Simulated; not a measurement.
# Al2C2RbH, PBE: a self-consistent calculation at fixed positions

Program: an electronic-structure code (development build), plane waves with its own PAW datasets. The cell is a crystal's, with a point defect. It was generated, and needn't be a real material.

## Input

Lengths are in Å, energies in eV and positions fractional. Keys for the starting density, mixing and convergence are left out.

```yaml
crystal:
  lattice:
    - [3.897916, -7.9e-05, -6.5e-05]
    - [-1.949027, 3.375699, -6.0e-06]
    - [-0.000112, -7.6e-05, 6.714548]
  atoms:
    - { symbol: Al, position: [0.351685, 0.680281, 0.382686] }
    - { symbol: Al, position: [0.685915, 0.350811, 0.625786] }
    - { symbol: C, position: [0.326835, 0.676215, 0.73972] }
    - { symbol: C, position: [0.655146, 0.309419, 0.251644] }
    - { symbol: Rb, position: [0.980786, 0.96801, 0.007584] }
    - { symbol: H, position: [0.34344, 0.124667, 0.384392] }
kpoints:
  mp_grid: { grid: [5, 5, 3], shift: [0.0, 0.0, 0.5] }
magnetization:
  spin_polarized: false
scf:
  occupations: { method: methfessel_paxton, width: 0.1076 }
  lower_state_search: "off"
hamiltonian:
  pseudopotentials: { kind: paw }
  xc: pbe
basis:
  ecutwfc: 420
```

## Result

- Free energy: -4854.7327 eV per cell, -809.1221 eV per atom (its zero depends on the PAW datasets)
- Energy extrapolated to zero smearing: -4854.7325 eV per cell
- Valence electrons: 24
- k-points at the start of the run: 38
- Spin: not polarised

Electrons near each atom are the smooth valence density's integral over a sphere (radii in Å: Al 1.40, C 1.06, Rb 1.40, H 0.66). The spheres may overlap, only waves up to 11 Å⁻¹ are summed, and the values aren't ionic charges.

| Atom | Electrons |
|---|---|
| Al 1 | 2.12 |
| Al 2 | 2.03 |
| C 3 | 3.42 |
| C 4 | 3.53 |
| Rb 5 | 7.61 |
| H 6 | 0.72 |

Long-wave Fourier components of the smooth valence density, as its integral over the cell times exp(-iG·r), in electrons:

| h k l | d, Å | Re | Im |
|---|---|---|---|
| 0 0 1 | 6.715 | 3.50 | -0.77 |
| 1 -1 0 | 3.376 | 1.14 | -1.04 |
| 0 1 0 | 3.376 | 2.31 | 0.48 |
| 1 0 0 | 3.376 | 0.88 | -0.06 |
| 0 0 2 | 3.357 | -0.38 | -0.18 |
| 1 -1 -1 | 3.016 | 8.45 | 0.34 |
| 1 -1 1 | 3.016 | 0.80 | -0.40 |
| 0 1 -1 | 3.016 | 8.41 | 1.74 |
| 1 0 -1 | 3.016 | 1.53 | 0.65 |
| 0 1 1 | 3.016 | 0.17 | 0.19 |
| 1 0 1 | 3.016 | 8.15 | 1.35 |
| 1 -1 -2 | 2.381 | 4.20 | -0.08 |
| 1 0 -2 | 2.381 | 4.12 | 0.72 |
| 0 1 -2 | 2.381 | 3.63 | 0.55 |

This state isn't known to be the ground state.
